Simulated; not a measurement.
# Gd4Ta2I4C2, a composed functional: a self-consistent calculation at fixed positions

Program: an electronic-structure code (development build), plane waves with its own PAW datasets. The cell is a slab in vacuum. It was generated, and needn't be a real material.

## Input

Lengths are in Å, energies in eV and positions fractional. Keys for the starting density, mixing and convergence are left out.

```yaml
crystal:
  lattice:
    - [8.028426, 0.0, 0.0]
    - [-0.019627, 8.21661, 0.0]
    - [0.0, 0.0, 19.5719521]
  atoms:
    - { symbol: Gd, position: [0.178915, 0.68222, 0.44040082] }
    - { symbol: Gd, position: [0.328981, 0.187116, 0.43836744] }
    - { symbol: Gd, position: [0.81724, 0.323493, 0.43560779] }
    - { symbol: Gd, position: [0.678938, 0.815107, 0.43429495] }
    - { symbol: Ta, position: [0.996546, 0.008228, 0.56570505] }
    - { symbol: Ta, position: [0.508439, 0.503543, 0.56385466] }
    - { symbol: I, position: [0.371687, 0.882204, 0.55995047] }
    - { symbol: I, position: [0.113514, 0.382507, 0.56030911] }
    - { symbol: I, position: [0.628808, 0.123706, 0.56497306] }
    - { symbol: I, position: [0.854203, 0.63817, 0.56011631] }
    - { symbol: C, position: [0.986109, 0.994914, 0.43804801] }
    - { symbol: C, position: [0.501956, 0.506291, 0.43943437] }
kpoints:
  mp_grid: { grid: [3, 3, 1], shift: [0.0, 0.5, 0.0] }
magnetization:
  spin_polarized: false
scf:
  occupations: { method: methfessel_paxton, width: 0.1049 }
  lower_state_search: "off"
hamiltonian:
  pseudopotentials: { kind: paw }
  xc: { exchange: { rpbe: 0.14, pbe: 0.86 }, correlation: pbe }
efield:
  axis: 3
  dipole_correction: true
basis:
  ecutwfc: 420
```

## Result

- Free energy: -87722.6198 eV per cell, -7310.2183 eV per atom (its zero depends on the PAW datasets)
- Energy extrapolated to zero smearing: -87722.6461 eV per cell
- Valence electrons: 174
- k-points at the start of the run: 5
- Spin: not polarised

Electrons near each atom are the smooth valence density's integral over a sphere (radii in Å: Gd 1.40, Ta 1.40, I 1.40, C 1.06). The spheres may overlap, only waves up to 11 Å⁻¹ are summed, and the values aren't ionic charges.

| Atom | Electrons |
|---|---|
| Gd 1 | 15.73 |
| Gd 2 | 15.72 |
| Gd 3 | 15.72 |
| Gd 4 | 15.74 |
| Ta 5 | 10.77 |
| Ta 6 | 10.80 |
| I 7 | 15.12 |
| I 8 | 15.10 |
| I 9 | 15.11 |
| I 10 | 15.12 |
| C 11 | 3.23 |
| C 12 | 3.28 |

Long-wave Fourier components of the smooth valence density, as its integral over the cell times exp(-iG·r), in electrons:

| h k l | d, Å | Re | Im |
|---|---|---|---|
| 0 0 1 | 19.572 | -158 | 5.10 |
| 0 0 2 | 9.786 | 116 | -8.99 |
| 0 1 0 | 8.217 | -0.22 | 1.09 |
| 1 0 0 | 8.028 | -1.32 | 3.99 |
| 0 1 1 | 7.576 | 0.65 | -0.08 |
| 0 1 -1 | 7.576 | 0.22 | -2.25 |
| 1 0 1 | 7.428 | 0.74 | -2.95 |
| 1 0 -1 | 7.428 | 1.47 | -3.48 |
| 0 0 3 | 6.524 | -58.6 | 10.7 |
| 0 1 2 | 6.293 | -1.26 | -0.53 |
| 0 1 -2 | 6.293 | -0.69 | 3.16 |
| 1 0 2 | 6.207 | 0.23 | 0.67 |
| 1 0 -2 | 6.207 | -1.30 | 1.64 |
| 1 -1 0 | 5.749 | -10.1 | -0.76 |

This state isn't known to be the ground state.
